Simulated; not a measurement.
# SmNi2Sn2, PBE: a self-consistent calculation at fixed positions

Program: an electronic-structure code (development build), plane waves with its own PAW datasets. The cell is strained, with displaced atoms. It was generated, and needn't be a real material.

## Input

Lengths are in Å, energies in eV and positions fractional. Keys for the starting density, mixing and convergence are left out.

```yaml
crystal:
  lattice:
    - [0.003314, 4.247403, -0.027142]
    - [4.247937, 0.003314, 0.007505]
    - [2.117003, 2.156543, -4.85734]
  atoms:
    - { symbol: Sm, position: [0.002162, 0.98987, 0.999121], spin: 5.0 }
    - { symbol: Ni, position: [0.730344, 0.245198, 0.505251], spin: -2.0 }
    - { symbol: Ni, position: [0.243551, 0.749413, 0.508056], spin: 2.0 }
    - { symbol: Sn, position: [0.367502, 0.363606, 0.247414] }
    - { symbol: Sn, position: [0.634158, 0.633661, 0.748973] }
kpoints:
  mp_grid: { grid: [5, 5, 4], shift: [0.5, 0.5, 0.0] }
magnetization:
  spin_polarized: true
scf:
  occupations: { method: methfessel_paxton, width: 0.0233 }
hamiltonian:
  pseudopotentials: { kind: paw }
  xc: pbe
basis:
  ecutwfc: 420
```

## Result

- Free energy: -31972.9226 eV per cell, -6394.5845 eV per atom (its zero depends on the PAW datasets)
- Energy extrapolated to zero smearing: -31972.9225 eV per cell
- Valence electrons: 80
- k-points at the start of the run: 51
- Spin: collinear
- Total spin moment of the cell: about 5.8 μB

Electrons near each atom are the smooth valence density's integral over a sphere (radii in Å: Sm 1.40, Ni 1.38, Sn 1.40). The spheres may overlap, only waves up to 11 Å⁻¹ are summed, and the values aren't ionic charges. The spin moments are the program's own, from other spheres that don't overlap.

| Atom | Electrons | Spin moment, μB |
|---|---|---|
| Sm 1 | 13.81 | 5.50 |
| Ni 2 | 17.95 | 0.03 |
| Ni 3 | 17.96 | 0.03 |
| Sn 4 | 12.84 | 0.00 |
| Sn 5 | 12.88 | 0.00 |

Long-wave Fourier components of the smooth valence density, as its integral over the cell times exp(-iG·r), in electrons:

| h k l | d, Å | Re | Im |
|---|---|---|---|
| 0 0 1 | 4.847 | -19.7 | 1.42 |
| 1 0 1 | 3.909 | -2.47 | -0.12 |
| 0 1 0 | 3.896 | -1.92 | 0.59 |
| 0 1 1 | 3.886 | -4.83 | 0.47 |
| 1 0 0 | 3.872 | -3.70 | -0.18 |
| 1 1 1 | 3.006 | -2.33 | -0.84 |
| 1 -1 0 | 3.001 | -2.27 | -2.69 |
| 1 0 2 | 2.588 | 15.3 | 0.14 |
| 0 1 -1 | 2.576 | 17.8 | 0.40 |
| 0 1 2 | 2.567 | 17.3 | 0.79 |
| 1 -1 1 | 2.565 | 32.3 | 0.07 |
| 1 1 2 | 2.562 | 34.1 | 0.88 |
| 1 0 -1 | 2.556 | 18.5 | -0.22 |
| 1 1 0 | 2.547 | 30.4 | 2.83 |

This state isn't known to be the ground state. An open f shell has many self-consistent states, and a run often ends in a higher one.
